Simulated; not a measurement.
# Sr2Re2I2, a composed functional: a self-consistent calculation at fixed positions

Program: an electronic-structure code (development build), plane waves with its own PAW datasets. The cell is a known structure type with other elements put in, then strained and with its atoms displaced. It was generated, and needn't be a real material.

## Input

Lengths are in Å, energies in eV and positions fractional. Keys for the starting density, mixing and convergence are left out.

```yaml
crystal:
  lattice:
    - [4.478667, 0.023875, 0.04909]
    - [0.023875, 4.50666, -0.013488]
    - [0.094901, -0.026075, 8.793713]
  atoms:
    - { symbol: Sr, position: [0.951456, 0.504478, 0.225299] }
    - { symbol: Sr, position: [0.467467, 0.988534, 0.807925] }
    - { symbol: Re, position: [0.031752, 0.04891, 0.01914] }
    - { symbol: Re, position: [0.407423, 0.468412, 0.983793] }
    - { symbol: I, position: [0.992847, 0.59156, 0.699019] }
    - { symbol: I, position: [0.477207, 0.128169, 0.298497] }
kpoints:
  mp_grid: { grid: [3, 3, 1], shift: [0, 0, 0] }
magnetization:
  spin_polarized: false
scf:
  occupations: { method: fermi_dirac, width: 0.0506 }
hamiltonian:
  pseudopotentials: { kind: paw }
  xc: { exchange: pbe, correlation: pbe, exx: { coeff: 0.214 } }
basis:
  ecutwfc: 420
```

## Result

The hybrid ran on the mesh above. Its free energy and density were then corrected to a 4×4×2 mesh, by adding the change that a PBE run showed between the two meshes.

- Free energy: -43851.7552 eV per cell, -7308.6259 eV per atom (its zero depends on the PAW datasets)
- Valence electrons: 84
- k-points at the start of the run: 5
- Spin: not polarised

Electrons near each atom are the smooth valence density's integral over a sphere (radii in Å: Sr 1.40, Re 1.40, I 1.40). The spheres may overlap, only waves up to 11 Å⁻¹ are summed, and the values aren't ionic charges.

| Atom | Electrons |
|---|---|
| Sr 1 | 8.34 |
| Sr 2 | 8.44 |
| Re 3 | 13.58 |
| Re 4 | 13.56 |
| I 5 | 15.14 |
| I 6 | 15.20 |

Long-wave Fourier components of the smooth valence density, as its integral over the cell times exp(-iG·r), in electrons:

| h k l | d, Å | Re | Im |
|---|---|---|---|
| 0 0 1 | 8.792 | 22.5 | -0.80 |
| 0 1 0 | 4.506 | -2.21 | -7.51 |
| 1 0 0 | 4.478 | 1.68 | -9.21 |
| 0 0 2 | 4.396 | -10.6 | 1.65 |
| 1 0 1 | 4.026 | 1.21 | 2.14 |
| 0 1 -1 | 4.020 | 17.1 | 3.80 |
| 0 1 1 | 4.000 | -13.8 | -13.0 |
| 1 0 -1 | 3.955 | -0.98 | -17.6 |
| 1 1 0 | 3.193 | -13.1 | 11.0 |
| 1 0 2 | 3.172 | 3.18 | -27.0 |
| 1 -1 0 | 3.159 | -7.76 | -12.8 |
| 0 1 -2 | 3.156 | -5.69 | -13.9 |
| 0 1 2 | 3.137 | 9.25 | 7.68 |
| 1 0 -2 | 3.103 | -2.30 | 14.0 |

This state isn't known to be the ground state.
